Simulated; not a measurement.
# Dy2Mg4, r2SCAN: a self-consistent calculation at fixed positions

Program: an electronic-structure code (development build), plane waves with its own PAW datasets. The cell is a slab in vacuum. It was generated, and needn't be a real material.

## Input

Lengths are in Å, energies in eV and positions fractional. Keys for the starting density, mixing and convergence are left out.

```yaml
crystal:
  lattice:
    - [5.661091, 0.0, 0.0]
    - [1.684678, -4.132852, 0.0]
    - [0.0, 0.0, 17.520917]
  atoms:
    - { symbol: Dy, position: [0.740663, 0.429839, 0.026185] }
    - { symbol: Dy, position: [0.200446, 0.266134, 0.135477] }
    - { symbol: Mg, position: [0.861022, 0.914839, 0.163] }
    - { symbol: Mg, position: [0.269984, 0.744114, 0.278637] }
    - { symbol: Mg, position: [0.139661, 0.801426, 0.031909] }
    - { symbol: Mg, position: [0.748158, 0.511645, 0.224891] }
kpoints:
  mp_grid: { grid: [4, 4, 1], shift: [0.5, 0.5, 0.0] }
magnetization:
  spin_polarized: false
scf:
  occupations: { method: fermi_dirac }
  lower_state_search: standard
hamiltonian:
  pseudopotentials: { kind: paw }
  xc: r2scan
basis:
  ecutwfc: 500
```

## Result

- Free energy: -28927.4271 eV per cell, -4821.2378 eV per atom (its zero depends on the PAW datasets)
- Energy extrapolated to zero smearing: -28927.0829 eV per cell
- Valence electrons: 80
- k-points at the start of the run: 8
- Spin: not polarised

Electrons near each atom are the smooth valence density's integral over a sphere (radii in Å: Dy 1.40, Mg 1.40). The spheres may overlap, only waves up to 11 Å⁻¹ are summed, and the values aren't ionic charges.

| Atom | Electrons |
|---|---|
| Dy 1 | 17.85 |
| Dy 2 | 17.98 |
| Mg 3 | 9.25 |
| Mg 4 | 8.79 |
| Mg 5 | 9.11 |
| Mg 6 | 9.07 |

Long-wave Fourier components of the smooth valence density, as its integral over the cell times exp(-iG·r), in electrons:

| h k l | d, Å | Re | Im |
|---|---|---|---|
| 0 0 1 | 17.521 | 46.9 | -47.8 |
| 0 0 2 | 8.761 | 1.70 | -36.4 |
| 0 0 3 | 5.840 | -0.38 | -8.01 |
| 1 0 0 | 5.242 | 14.2 | 0.75 |
| 1 0 1 | 5.022 | 6.42 | -2.90 |
| 1 0 -1 | 5.022 | 15.4 | 13.8 |
| 1 0 2 | 4.498 | 0.91 | -4.07 |
| 1 0 -2 | 4.498 | 3.12 | 19.5 |
| 0 0 4 | 4.380 | 11.0 | -5.30 |
| 0 1 0 | 4.133 | -14.0 | -1.32 |
| 1 1 0 | 4.080 | 8.49 | -14.3 |
| 0 1 1 | 4.022 | -8.39 | -2.68 |
| 0 1 -1 | 4.022 | -10.5 | -13.1 |
| 1 1 1 | 3.973 | -1.92 | -9.23 |

This state isn't known to be the ground state.
